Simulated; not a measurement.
# Cu2Ir4S8, PBE: a self-consistent calculation at fixed positions

Program: an electronic-structure code (development build), plane waves with its own PAW datasets. The cell is a slab in vacuum. It was generated, and needn't be a real material.

## Input

Lengths are in Å, energies in eV and positions fractional. Keys for the starting density, mixing and convergence are left out.

```yaml
crystal:
  lattice:
    - [6.93591, 0.0, 0.0]
    - [0.00355, 9.778131, 0.0]
    - [0.0, 0.0, 15.560583]
  atoms:
    - { symbol: Cu, position: [0.123455, 0.11461, 0.049574] }
    - { symbol: Cu, position: [0.612127, 0.363878, 0.052477] }
    - { symbol: Ir, position: [0.363168, 0.732762, 0.052726] }
    - { symbol: Ir, position: [0.853049, 0.732298, 0.064282] }
    - { symbol: Ir, position: [0.614471, 0.99741, 0.168675] }
    - { symbol: Ir, position: [0.108867, 0.490494, 0.163728] }
    - { symbol: S, position: [0.102876, 0.741726, 0.163354] }
    - { symbol: S, position: [0.624739, 0.759471, 0.152808] }
    - { symbol: S, position: [0.866797, 0.495225, 0.05033] }
    - { symbol: S, position: [0.402438, 0.986231, 0.045358] }
    - { symbol: S, position: [0.101455, 0.255327, 0.172935] }
    - { symbol: S, position: [0.344502, 0.49637, 0.058019] }
    - { symbol: S, position: [0.851651, 0.981182, 0.05677] }
    - { symbol: S, position: [0.616469, 0.227359, 0.177865] }
kpoints:
  mp_grid: { grid: [3, 2, 1], shift: [0.5, 0.0, 0.0] }
magnetization:
  spin_polarized: false
scf:
  occupations: { method: fermi_dirac, width: 0.0125 }
  lower_state_search: "off"
hamiltonian:
  pseudopotentials: { kind: paw }
  xc: pbe
basis:
  ecutwfc: 420
```

## Result

- Free energy: -68202.3209 eV per cell, -4871.5943 eV per atom (its zero depends on the PAW datasets)
- Energy extrapolated to zero smearing: -68202.3140 eV per cell
- Valence electrons: 154
- k-points at the start of the run: 4
- Spin: not polarised

Electrons near each atom are the smooth valence density's integral over a sphere (radii in Å: Cu 1.40, Ir 1.40, S 1.32). The spheres may overlap, only waves up to 11 Å⁻¹ are summed, and the values aren't ionic charges.

| Atom | Electrons |
|---|---|
| Cu 1 | 18.41 |
| Cu 2 | 18.55 |
| Ir 3 | 15.81 |
| Ir 4 | 16.16 |
| Ir 5 | 15.95 |
| Ir 6 | 15.88 |
| S 7 | 5.32 |
| S 8 | 5.70 |
| S 9 | 5.41 |
| S 10 | 5.26 |
| S 11 | 5.19 |
| S 12 | 5.45 |
| S 13 | 5.30 |
| S 14 | 5.25 |

Long-wave Fourier components of the smooth valence density, as its integral over the cell times exp(-iG·r), in electrons:

| h k l | d, Å | Re | Im |
|---|---|---|---|
| 0 0 1 | 15.561 | 117 | -80.2 |
| 0 1 0 | 9.778 | -1.12 | 5.94 |
| 0 1 1 | 8.279 | 0.48 | 6.45 |
| 0 1 -1 | 8.279 | -3.58 | 5.82 |
| 0 0 2 | 7.780 | 42.7 | -101 |
| 1 0 0 | 6.936 | -1.12 | 1.70 |
| 1 0 1 | 6.335 | 0.83 | -0.19 |
| 1 0 -1 | 6.335 | -3.84 | 1.05 |
| 0 1 2 | 6.088 | 3.85 | 6.36 |
| 0 1 -2 | 6.088 | -7.15 | 2.74 |
| 1 1 0 | 5.658 | -7.57 | 4.52 |
| 1 -1 0 | 5.656 | -5.27 | 3.98 |
| 1 1 1 | 5.317 | 15.8 | 10.4 |
| 1 1 -1 | 5.317 | -9.14 | -19.8 |

This state isn't known to be the ground state.
